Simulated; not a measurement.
# IrCe2In8, a composed functional: a self-consistent calculation at fixed positions

Program: an electronic-structure code (development build), plane waves with its own PAW datasets. The cell is strained, with displaced atoms. It was generated, and needn't be a real material.

## Input

Lengths are in Å, energies in eV and positions fractional. Keys for the starting density, mixing and convergence are left out.

```yaml
crystal:
  lattice:
    - [4.808513, -0.037173, 0.046913]
    - [-0.037173, 4.636588, 0.0334]
    - [0.12248, 0.0872, 12.293917]
  atoms:
    - { symbol: Ir, position: [0.994698, 0.979171, 0.485946] }
    - { symbol: Ce, position: [0.977535, 0.031527, 0.814723] }
    - { symbol: Ce, position: [0.992147, 0.004831, 0.1765] }
    - { symbol: In, position: [0.514933, 0.993317, 0.004148] }
    - { symbol: In, position: [0.992324, 0.498032, 0.001] }
    - { symbol: In, position: [0.989012, 0.512848, 0.608195] }
    - { symbol: In, position: [0.524747, 0.985733, 0.624988] }
    - { symbol: In, position: [0.049297, 0.500416, 0.372822] }
    - { symbol: In, position: [0.490134, 0.994469, 0.36921] }
    - { symbol: In, position: [0.518923, 0.516149, 0.813109] }
    - { symbol: In, position: [0.489042, 0.517324, 0.19101] }
kpoints:
  mp_grid: { grid: [4, 4, 2], shift: [0.5, 0.0, 0.5] }
magnetization:
  spin_polarized: false
scf:
  occupations: { method: fermi_dirac }
  lower_state_search: "off"
hamiltonian:
  pseudopotentials: { kind: paw }
  xc: { exchange: { slater: 0.51, b88: 0.49 }, correlation: pbe }
basis:
  ecutwfc: 420
```

## Result

- Free energy: -68759.0576 eV per cell, -6250.8234 eV per atom (its zero depends on the PAW datasets)
- Energy extrapolated to zero smearing: -68758.8115 eV per cell
- Valence electrons: 145
- k-points at the start of the run: 16
- Spin: not polarised

Electrons near each atom are the smooth valence density's integral over a sphere (radii in Å: Ir 1.40, Ce 1.40, In 1.40). The spheres may overlap, only waves up to 11 Å⁻¹ are summed, and the values aren't ionic charges.

| Atom | Electrons |
|---|---|
| Ir 1 | 15.94 |
| Ce 2 | 9.33 |
| Ce 3 | 9.36 |
| In 4 | 11.49 |
| In 5 | 11.51 |
| In 6 | 11.52 |
| In 7 | 11.44 |
| In 8 | 11.56 |
| In 9 | 11.49 |
| In 10 | 11.46 |
| In 11 | 11.48 |

Long-wave Fourier components of the smooth valence density, as its integral over the cell times exp(-iG·r), in electrons:

| h k l | d, Å | Re | Im |
|---|---|---|---|
| 0 0 1 | 12.291 | -8.34 | -3.13 |
| 0 0 2 | 6.146 | 10.2 | 1.87 |
| 1 0 0 | 4.807 | 8.94 | 2.52 |
| 0 1 0 | 4.636 | 8.72 | 4.49 |
| 1 0 1 | 4.508 | -21.4 | 1.70 |
| 1 0 -1 | 4.447 | -8.48 | 3.62 |
| 0 1 1 | 4.359 | -12.8 | -3.45 |
| 0 1 -1 | 4.317 | -13.8 | -2.18 |
| 0 0 3 | 4.097 | 1.29 | -1.91 |
| 1 0 2 | 3.824 | 22.8 | 2.22 |
| 1 0 -2 | 3.751 | 15.4 | -0.58 |
| 0 1 2 | 3.727 | 16.0 | 2.21 |
| 0 1 -2 | 3.675 | 12.6 | 0.87 |
| 1 -1 0 | 3.364 | -11.1 | 6.36 |

This state isn't known to be the ground state.
